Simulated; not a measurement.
# AgCd2Au, PBE: a self-consistent calculation at fixed positions

Program: an electronic-structure code (development build), plane waves with its own PAW datasets. The cell matches entry 2310024 of the Crystallography Open Database, at 0.996 times its volume per atom.

## Input

Lengths are in Å, energies in eV and positions fractional. Keys for the starting density, mixing and convergence are left out.

```yaml
crystal:
  lattice:
    - [0.0, 3.318117, 3.318117]
    - [3.318117, 0.0, 3.318117]
    - [3.318117, 3.318117, 0.0]
  atoms:
    - { symbol: Ag, position: [0.0, 0.0, 0.0] }
    - { symbol: Cd, position: [0.25, 0.25, 0.25] }
    - { symbol: Cd, position: [0.75, 0.75, 0.75] }
    - { symbol: Au, position: [0.5, 0.5, 0.5] }
kpoints:
  mp_grid: { grid: [5, 5, 5], shift: [0.0, 0.0, 0.0] }
magnetization:
  spin_polarized: false
scf:
  occupations: { method: fermi_dirac }
  lower_state_search: "off"
hamiltonian:
  pseudopotentials: { kind: paw }
  xc: pbe
basis:
  ecutwfc: 420
```

## Result

- Free energy: -37249.2944 eV per cell, -9312.3236 eV per atom (its zero depends on the PAW datasets)
- Energy extrapolated to zero smearing: -37249.2755 eV per cell
- Valence electrons: 78
- k-points at the start of the run: 10
- Spin: not polarised

Electrons near each atom are the smooth valence density's integral over a sphere (radii in Å: Ag 1.40, Cd 1.40, Au 1.40). The spheres may overlap, only waves up to 11 Å⁻¹ are summed, and the values aren't ionic charges.

| Atom | Electrons |
|---|---|
| Ag 1 | 18.09 |
| Cd 2 | 18.81 |
| Cd 3 | 18.81 |
| Au 4 | 17.87 |

Long-wave Fourier components of the smooth valence density, as the integral over the cell of the density times exp(-iG·r), in electrons:

| h k l | d, Å | Re | Im |
|---|---|---|---|
| 0 1 0 | 3.831 | 0.62 | 0.00 |
| 1 0 0 | 3.831 | 0.62 | 0.00 |
| 1 1 1 | 3.831 | 0.62 | 0.00 |
| 0 0 1 | 3.831 | 0.62 | 0.00 |
| 0 1 1 | 3.318 | -2.42 | 0.00 |
| 1 0 1 | 3.318 | -2.42 | 0.00 |
| 1 1 0 | 3.318 | -2.42 | 0.00 |
| 1 1 2 | 2.346 | 41.0 | 0.00 |
| 1 -1 0 | 2.346 | 41.0 | 0.00 |
| 0 1 -1 | 2.346 | 41.0 | 0.00 |
| 1 0 -1 | 2.346 | 41.0 | 0.00 |
| 1 2 1 | 2.346 | 41.0 | 0.00 |
| 2 1 1 | 2.346 | 41.0 | 0.00 |
| 0 1 2 | 2.001 | 1.33 | 0.00 |

This state isn't known to be the ground state.
